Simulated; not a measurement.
# Pr2N2, PBE +U: a self-consistent calculation at fixed positions

Program: an electronic-structure code (development build), plane waves with its own PAW datasets. The cell is a known structure type with other elements put in, at an estimated volume. It was generated, and needn't be a real material.

## Input

Lengths are in Å, energies in eV and positions fractional. Keys for the starting density, mixing and convergence are left out.

```yaml
crystal:
  lattice:
    - [2.49919902, 2.49919902, 0.0]
    - [-2.49919902, 2.49919902, 0.0]
    - [0.0, 0.0, 4.99839804]
  atoms:
    - { symbol: Pr, position: [0.0, 0.0, 0.0], spin: 2.0 }
    - { symbol: Pr, position: [0.5, 0.5, 0.5], spin: 2.0 }
    - { symbol: "N", position: [0.0, 0.0, 0.5] }
    - { symbol: "N", position: [0.5, 0.5, 0.0] }
kpoints:
  mp_grid: { grid: [5, 5, 4], shift: [0.5, 0.5, 0.5] }
magnetization:
  spin_polarized: true
scf:
  occupations: { method: fermi_dirac }
hamiltonian:
  pseudopotentials: { kind: paw }
  xc: pbe
  hubbard:
    projectors: all-electron-ortho-atomic
    sites: [{ species: Pr, l: f, u_eff: 5.17 }]
basis:
  ecutwfc: 420
```

## Result

- Free energy: -14640.6913 eV per cell, -3660.1728 eV per atom (its zero depends on the PAW datasets)
- Energy extrapolated to zero smearing: -14640.6881 eV per cell
- Valence electrons: 36
- k-points at the start of the run: 50 (the crystal's symmetry wasn't imposed)
- Spin: collinear
- Total spin moment of the cell: about 4.0 μB

Electrons near each atom are the smooth valence density's integral over a sphere (radii in Å: Pr 1.40, N 1.02). The spheres may overlap, only waves up to 11 Å⁻¹ are summed, and the values aren't ionic charges. The spin moments are the program's own, from other spheres that don't overlap.

| Atom | Electrons | Spin moment, μB |
|---|---|---|
| Pr 1 | 10.59 | 1.90 |
| Pr 2 | 10.59 | 1.90 |
| N 3 | 4.85 | -0.08 |
| N 4 | 4.85 | -0.08 |

Long-wave Fourier components of the smooth valence density, as its integral over the cell times exp(-iG·r), in electrons:

| h k l | d, Å | Re | Im |
|---|---|---|---|
| 0 1 1 | 2.886 | 3.83 | 0.00 |
| 0 1 -1 | 2.886 | 3.83 | 0.00 |
| 1 0 1 | 2.886 | 3.86 | 0.00 |
| 1 0 -1 | 2.886 | 3.86 | 0.00 |
| 0 0 2 | 2.499 | 14.2 | 0.00 |
| 1 1 0 | 2.499 | 14.2 | 0.00 |
| 1 -1 0 | 2.499 | 14.2 | 0.00 |
| 1 0 2 | 2.041 | 0.05 | 0.00 |
| 1 0 -2 | 2.041 | -0.05 | 0.00 |
| 0 2 0 | 1.767 | 6.10 | 0.00 |
| 1 1 2 | 1.767 | 6.13 | 0.00 |
| 1 1 -2 | 1.767 | 6.13 | 0.00 |
| 1 -1 2 | 1.767 | 6.12 | 0.00 |
| 1 -1 -2 | 1.767 | 6.12 | 0.00 |

This state isn't known to be the ground state. An open f shell has many self-consistent states, and a run often ends in a higher one.
